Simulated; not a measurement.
# Pt3SrSi, a composed functional: a self-consistent calculation at fixed positions

Program: an electronic-structure code (development build), plane waves with its own PAW datasets. The cell is a crystal's, with a point defect. It was generated, and needn't be a real material.

## Input

Lengths are in Å, energies in eV and positions fractional. Keys for the starting density, mixing and convergence are left out.

```yaml
crystal:
  lattice:
    - [4.604122, 0.015443, 0.121997]
    - [0.015443, 4.54717, -0.051865]
    - [0.121997, -0.051865, 4.49177]
  atoms:
    - { symbol: Pt, position: [0.009219, 0.516878, 0.4855] }
    - { symbol: Pt, position: [0.482701, 0.999448, 0.492798] }
    - { symbol: Pt, position: [0.484833, 0.505346, 0.001669] }
    - { symbol: Sr, position: [0.007061, 0.994461, 0.002656] }
    - { symbol: Si, position: [0.439193, 0.517518, 0.524999] }
kpoints:
  mp_grid: { grid: [4, 4, 4], shift: [0.0, 0.0, 0.0] }
magnetization:
  spin_polarized: false
scf:
  occupations: { method: fermi_dirac }
  lower_state_search: "off"
hamiltonian:
  pseudopotentials: { kind: paw }
  xc: { exchange: slater, correlation: none }
basis:
  ecutwfc: 420
```

## Result

- Free energy: -39999.3903 eV per cell, -7999.8781 eV per atom (its zero depends on the PAW datasets)
- Energy extrapolated to zero smearing: -39999.3332 eV per cell
- Valence electrons: 68
- k-points at the start of the run: 36
- Spin: not polarised

Electrons near each atom are the smooth valence density's integral over a sphere (radii in Å: Pt 1.40, Sr 1.40, Si 1.40). The spheres may overlap, only waves up to 11 Å⁻¹ are summed, and the values aren't ionic charges.

| Atom | Electrons |
|---|---|
| Pt 1 | 17.20 |
| Pt 2 | 17.09 |
| Pt 3 | 17.12 |
| Sr 4 | 8.11 |
| Si 5 | 5.43 |

Long-wave Fourier components of the smooth valence density, as its integral over the cell times exp(-iG·r), in electrons:

| h k l | d, Å | Re | Im |
|---|---|---|---|
| 1 0 0 | 4.599 | -9.49 | -4.98 |
| 0 1 0 | 4.546 | -9.62 | 2.55 |
| 0 0 1 | 4.486 | -9.57 | -1.81 |
| 1 0 1 | 3.301 | -5.44 | 0.45 |
| 1 1 0 | 3.246 | -5.15 | 1.68 |
| 0 1 -1 | 3.231 | -5.50 | -1.18 |
| 1 -1 0 | 3.221 | -5.52 | 0.03 |
| 0 1 1 | 3.157 | -5.30 | -0.52 |
| 1 0 -1 | 3.128 | -5.31 | 1.80 |
| 1 -1 1 | 2.686 | 31.9 | 3.21 |
| 1 1 1 | 2.657 | 31.6 | 1.07 |
| 1 1 -1 | 2.603 | 30.8 | -1.40 |
| 1 -1 -1 | 2.552 | 30.4 | 0.69 |
| 2 0 0 | 2.300 | 26.6 | 2.22 |

This state isn't known to be the ground state.
